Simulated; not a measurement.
# Pb2Ce6, PBE: a self-consistent calculation at fixed positions

Program: an electronic-structure code (development build), plane waves with its own PAW datasets. The cell is a known structure type with other elements put in, at an estimated volume. It was generated, and needn't be a real material.

## Input

Lengths are in Å, energies in eV and positions fractional. Keys for the starting density, mixing and convergence are left out.

```yaml
crystal:
  lattice:
    - [5.06232423, 5.06232423, 0.0]
    - [0.0, 5.06232423, 5.06232423]
    - [5.06232423, 0.0, 5.06232423]
  atoms:
    - { symbol: Pb, position: [0.0, 0.0, 0.0] }
    - { symbol: Pb, position: [0.5, 0.5, 0.5] }
    - { symbol: Ce, position: [0.0, 0.5, 0.0], spin: 1.0 }
    - { symbol: Ce, position: [0.5, 0.0, 0.5], spin: 1.0 }
    - { symbol: Ce, position: [0.0, 0.0, 0.5], spin: 1.0 }
    - { symbol: Ce, position: [0.5, 0.5, 0.0], spin: 1.0 }
    - { symbol: Ce, position: [0.0, 0.5, 0.5], spin: 1.0 }
    - { symbol: Ce, position: [0.5, 0.0, 0.0], spin: 1.0 }
kpoints:
  mp_grid: { grid: [3, 3, 3], shift: [0.0, 0.0, 0.0] }
magnetization:
  spin_polarized: true
  magnetic_field: -36.78
scf:
  occupations: { method: fermi_dirac }
hamiltonian:
  pseudopotentials: { kind: paw }
  xc: pbe
basis:
  ecutwfc: 420
```

## Result

- Free energy: -63268.5906 eV per cell, -7908.5738 eV per atom (its zero depends on the PAW datasets)
- Energy extrapolated to zero smearing: -63268.0756 eV per cell
- Valence electrons: 100
- k-points at the start of the run: 4
- Spin: collinear
- Total spin moment of the cell: about -8.6 μB

Electrons near each atom are the smooth valence density's integral over a sphere (radii in Å: Pb 1.40, Ce 1.40). The spheres may overlap, only waves up to 11 Å⁻¹ are summed, and the values aren't ionic charges. The spin moments are the program's own, from other spheres that don't overlap.

| Atom | Electrons | Spin moment, μB |
|---|---|---|
| Pb 1 | 12.11 | 0.04 |
| Pb 2 | 12.11 | 0.04 |
| Ce 3 | 9.38 | -1.21 |
| Ce 4 | 9.38 | -1.21 |
| Ce 5 | 9.38 | -1.21 |
| Ce 6 | 9.38 | -1.21 |
| Ce 7 | 9.38 | -1.21 |
| Ce 8 | 9.38 | -1.21 |

Long-wave Fourier components of the smooth valence density, as its integral over the cell times exp(-iG·r), in electrons:

| h k l | d, Å | Re | Im |
|---|---|---|---|
| 0 1 1 | 5.062 | 5.40 | 0.00 |
| 1 0 1 | 5.062 | 5.40 | 0.00 |
| 1 1 0 | 5.062 | 5.40 | 0.00 |
| 0 1 -1 | 3.580 | 6.07 | 0.00 |
| 1 0 -1 | 3.580 | 6.07 | 0.00 |
| 1 1 2 | 3.580 | 6.07 | 0.00 |
| 1 2 1 | 3.580 | 6.07 | 0.00 |
| 1 -1 0 | 3.580 | 6.07 | 0.00 |
| 2 1 1 | 3.580 | 6.07 | 0.00 |
| 0 0 2 | 2.923 | 40.6 | 0.00 |
| 0 2 0 | 2.923 | 40.6 | 0.00 |
| 2 0 0 | 2.923 | 40.6 | 0.00 |
| 2 2 2 | 2.923 | 40.6 | 0.00 |
| 0 2 2 | 2.531 | 31.7 | 0.00 |

This state isn't known to be the ground state. An open f shell has many self-consistent states, and a run often ends in a higher one.
